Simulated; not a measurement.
# Ga4As4, r2SCAN: a self-consistent calculation at fixed positions

Program: an electronic-structure code (development build), plane waves with its own PAW datasets. The cell is strained, with displaced atoms. It was generated, and needn't be a real material.

## Input

Lengths are in Å, energies in eV and positions fractional. Keys for the starting density, mixing and convergence are left out.

```yaml
crystal:
  lattice:
    - [-2.968709, 3.156658, 5.608876]
    - [2.920032, -3.000211, 5.506313]
    - [2.749173, 2.883237, 0.026942]
  atoms:
    - { symbol: Ga, position: [0.019772, 0.978483, 0.012858] }
    - { symbol: Ga, position: [0.008059, 0.47608, 0.429804] }
    - { symbol: Ga, position: [0.526268, 0.066623, 0.45864] }
    - { symbol: Ga, position: [0.526778, 0.517083, 0.966876] }
    - { symbol: As, position: [0.146137, 0.091492, 0.445899] }
    - { symbol: As, position: [0.11741, 0.604796, 0.024081] }
    - { symbol: As, position: [0.604587, 0.13028, 0.03021] }
    - { symbol: As, position: [0.604559, 0.633058, 0.50606] }
kpoints:
  mp_grid: { grid: [3, 3, 5], shift: [0.0, 0.0, 0.0] }
magnetization:
  spin_polarized: false
scf:
  occupations: { method: fermi_dirac, width: 0.0529 }
  lower_state_search: "off"
hamiltonian:
  pseudopotentials: { kind: paw }
  xc: r2scan
basis:
  ecutwfc: 500
```

## Result

- Free energy: -34616.9962 eV per cell, -4327.1245 eV per atom (its zero depends on the PAW datasets)
- Energy extrapolated to zero smearing: -34616.9935 eV per cell
- Valence electrons: 112
- k-points at the start of the run: 23
- Spin: not polarised

Electrons near each atom are the smooth valence density's integral over a sphere (radii in Å: Ga 1.40, As 1.40). The spheres may overlap, only waves up to 11 Å⁻¹ are summed, and the values aren't ionic charges.

| Atom | Electrons |
|---|---|
| Ga 1 | 12.13 |
| Ga 2 | 12.21 |
| Ga 3 | 12.76 |
| Ga 4 | 12.24 |
| As 5 | 14.26 |
| As 6 | 14.36 |
| As 7 | 14.74 |
| As 8 | 14.29 |

Long-wave Fourier components of the smooth valence density, as its integral over the cell times exp(-iG·r), in electrons:

| h k l | d, Å | Re | Im |
|---|---|---|---|
| 1 0 0 | 6.837 | -2.95 | -1.53 |
| 0 1 0 | 6.677 | -0.16 | -2.56 |
| 1 1 0 | 5.556 | 0.02 | 1.95 |
| 1 -1 0 | 4.254 | -0.54 | -6.77 |
| 0 0 1 | 3.979 | 1.43 | -13.2 |
| 1 0 1 | 3.508 | -0.67 | -6.45 |
| 0 1 -1 | 3.462 | 2.33 | 8.07 |
| 2 1 0 | 3.427 | -3.86 | -2.12 |
| 2 0 0 | 3.419 | 40.9 | -52.2 |
| 0 1 1 | 3.377 | -6.74 | -0.77 |
| 1 0 -1 | 3.374 | 5.78 | 6.54 |
| 1 2 0 | 3.366 | 9.09 | 12.2 |
| 0 2 0 | 3.338 | 39.4 | -45.5 |
| 1 1 1 | 3.255 | 31.9 | 42.2 |

This state isn't known to be the ground state.
